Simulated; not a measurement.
# Cu4Sb2, r2SCAN: a self-consistent calculation at fixed positions

Program: an electronic-structure code (development build), plane waves with its own PAW datasets. The cell is strained, with displaced atoms. It was generated, and needn't be a real material.

## Input

Lengths are in Å, energies in eV and positions fractional. Keys for the starting density, mixing and convergence are left out.

```yaml
crystal:
  lattice:
    - [4.086794, 0.076209, -0.019498]
    - [0.076209, 3.957031, 0.056319]
    - [-0.02975, 0.085931, 5.98743]
  atoms:
    - { symbol: Cu, position: [0.992192, 0.000886, 0.999105] }
    - { symbol: Cu, position: [0.480102, 0.52177, 0.977418] }
    - { symbol: Cu, position: [0.967702, 0.517486, 0.254959] }
    - { symbol: Cu, position: [0.52023, 0.932685, 0.740387] }
    - { symbol: Sb, position: [0.026474, 0.484861, 0.706107] }
    - { symbol: Sb, position: [0.480915, 0.003109, 0.323123] }
kpoints:
  mp_grid: { grid: [5, 5, 3], shift: [0.0, 0.5, 0.5] }
magnetization:
  spin_polarized: false
scf:
  occupations: { method: cold, width: 0.0194 }
  lower_state_search: "off"
hamiltonian:
  pseudopotentials: { kind: paw }
  xc: r2scan
basis:
  ecutwfc: 500
```

## Result

- Free energy: -39522.3189 eV per cell, -6587.0531 eV per atom (its zero depends on the PAW datasets)
- Energy extrapolated to zero smearing: -39522.3188 eV per cell
- Valence electrons: 106
- k-points at the start of the run: 38
- Spin: not polarised

Electrons near each atom are the smooth valence density's integral over a sphere (radii in Å: Cu 1.40, Sb 1.40). The spheres may overlap, only waves up to 11 Å⁻¹ are summed, and the values aren't ionic charges.

| Atom | Electrons |
|---|---|
| Cu 1 | 18.73 |
| Cu 2 | 18.89 |
| Cu 3 | 18.60 |
| Cu 4 | 18.90 |
| Sb 5 | 13.25 |
| Sb 6 | 13.08 |

Long-wave Fourier components of the smooth valence density, as its integral over the cell times exp(-iG·r), in electrons:

| h k l | d, Å | Re | Im |
|---|---|---|---|
| 0 0 1 | 5.985 | 24.3 | 3.42 |
| 1 0 0 | 4.084 | -0.16 | 1.01 |
| 0 1 0 | 3.954 | -1.13 | 9.31 |
| 1 0 -1 | 3.390 | 0.45 | 14.0 |
| 1 0 1 | 3.357 | 4.28 | -14.8 |
| 0 1 1 | 3.344 | -5.91 | 11.0 |
| 0 1 -1 | 3.256 | 2.44 | -7.31 |
| 0 0 2 | 2.993 | -13.3 | 5.80 |
| 1 1 0 | 2.897 | -16.5 | -5.34 |
| 1 -1 0 | 2.788 | -14.0 | 8.48 |
| 1 1 1 | 2.621 | 35.4 | 2.94 |
| 1 1 -1 | 2.593 | 32.2 | -1.12 |
| 1 -1 -1 | 2.554 | 47.3 | 0.90 |
| 1 -1 1 | 2.501 | 17.9 | 6.71 |

This state isn't known to be the ground state.
